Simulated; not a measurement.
# Ga2NdNi2Nb4Ir4, PBE: a self-consistent calculation at fixed positions

Program: an electronic-structure code (development build), plane waves with its own PAW datasets. The cell is a stack of two films. It was generated, and needn't be a real material.

## Input

Lengths are in Å, energies in eV and positions fractional. Keys for the starting density, mixing and convergence are left out.

```yaml
crystal:
  lattice:
    - [4.048829, 0.00062, -0.002229]
    - [0.000633, 4.139767, -0.001086]
    - [-0.007352, -0.003511, 13.358495]
  atoms:
    - { symbol: Ga, position: [0.309673, 0.85053, 0.335302] }
    - { symbol: Ga, position: [0.265389, 0.82233, 0.140752] }
    - { symbol: Nd, position: [0.756289, 0.338303, 0.236949] }
    - { symbol: Ni, position: [0.3107, 0.354014, 0.055377] }
    - { symbol: Ni, position: [0.765996, 0.794861, 0.056236] }
    - { symbol: Nb, position: [0.650303, 0.881975, 0.637512] }
    - { symbol: Nb, position: [0.545988, 0.868151, 0.894501] }
    - { symbol: Nb, position: [0.595708, 0.433455, 0.486115] }
    - { symbol: Nb, position: [0.548313, 0.397647, 0.767914] }
    - { symbol: Ir, position: [0.157931, 0.41578, 0.607493] }
    - { symbol: Ir, position: [0.042834, 0.402319, 0.919517] }
    - { symbol: Ir, position: [0.098869, 0.968033, 0.465702] }
    - { symbol: Ir, position: [0.075176, 0.921026, 0.764933] }
kpoints:
  mp_grid: { grid: [5, 4, 2], shift: [0.0, 0.5, 0.5] }
magnetization:
  spin_polarized: false
scf:
  occupations: { method: cold, width: 0.0516 }
  lower_state_search: "off"
hamiltonian:
  pseudopotentials: { kind: paw }
  xc: pbe
basis:
  ecutwfc: 420
```

## Result

- Free energy: -92524.1328 eV per cell, -7117.2410 eV per atom (its zero depends on the PAW datasets)
- Energy extrapolated to zero smearing: -92524.1317 eV per cell
- Valence electrons: 196
- k-points at the start of the run: 20
- Spin: not polarised

Electrons near each atom are the smooth valence density's integral over a sphere (radii in Å: Ga 1.40, Nd 1.40, Ni 1.38, Nb 1.40, Ir 1.40). The spheres may overlap, only waves up to 11 Å⁻¹ are summed, and the values aren't ionic charges.

| Atom | Electrons |
|---|---|
| Ga 1 | 13.01 |
| Ga 2 | 12.47 |
| Nd 3 | 11.54 |
| Ni 4 | 18.09 |
| Ni 5 | 17.81 |
| Nb 6 | 11.65 |
| Nb 7 | 11.58 |
| Nb 8 | 11.44 |
| Nb 9 | 11.69 |
| Ir 10 | 16.20 |
| Ir 11 | 16.14 |
| Ir 12 | 16.33 |
| Ir 13 | 16.25 |

Long-wave Fourier components of the smooth valence density, as its integral over the cell times exp(-iG·r), in electrons:

| h k l | d, Å | Re | Im |
|---|---|---|---|
| 0 0 1 | 13.358 | 13.6 | 13.6 |
| 0 0 2 | 6.679 | 17.5 | -13.5 |
| 0 0 3 | 4.453 | -1.26 | -17.0 |
| 0 1 0 | 4.140 | 0.59 | 11.4 |
| 1 0 0 | 4.049 | 2.09 | -19.7 |
| 0 1 -1 | 3.955 | -15.6 | 7.99 |
| 0 1 1 | 3.954 | -2.67 | 0.65 |
| 1 0 -1 | 3.876 | 0.96 | -2.53 |
| 1 0 1 | 3.874 | -7.48 | 11.6 |
| 0 1 -2 | 3.519 | -12.2 | -12.9 |
| 0 1 2 | 3.518 | -9.14 | 6.43 |
| 1 0 -2 | 3.464 | 3.77 | -7.38 |
| 1 0 2 | 3.461 | 4.46 | 0.06 |
| 0 0 4 | 3.340 | 0.23 | -15.5 |

This state isn't known to be the ground state.
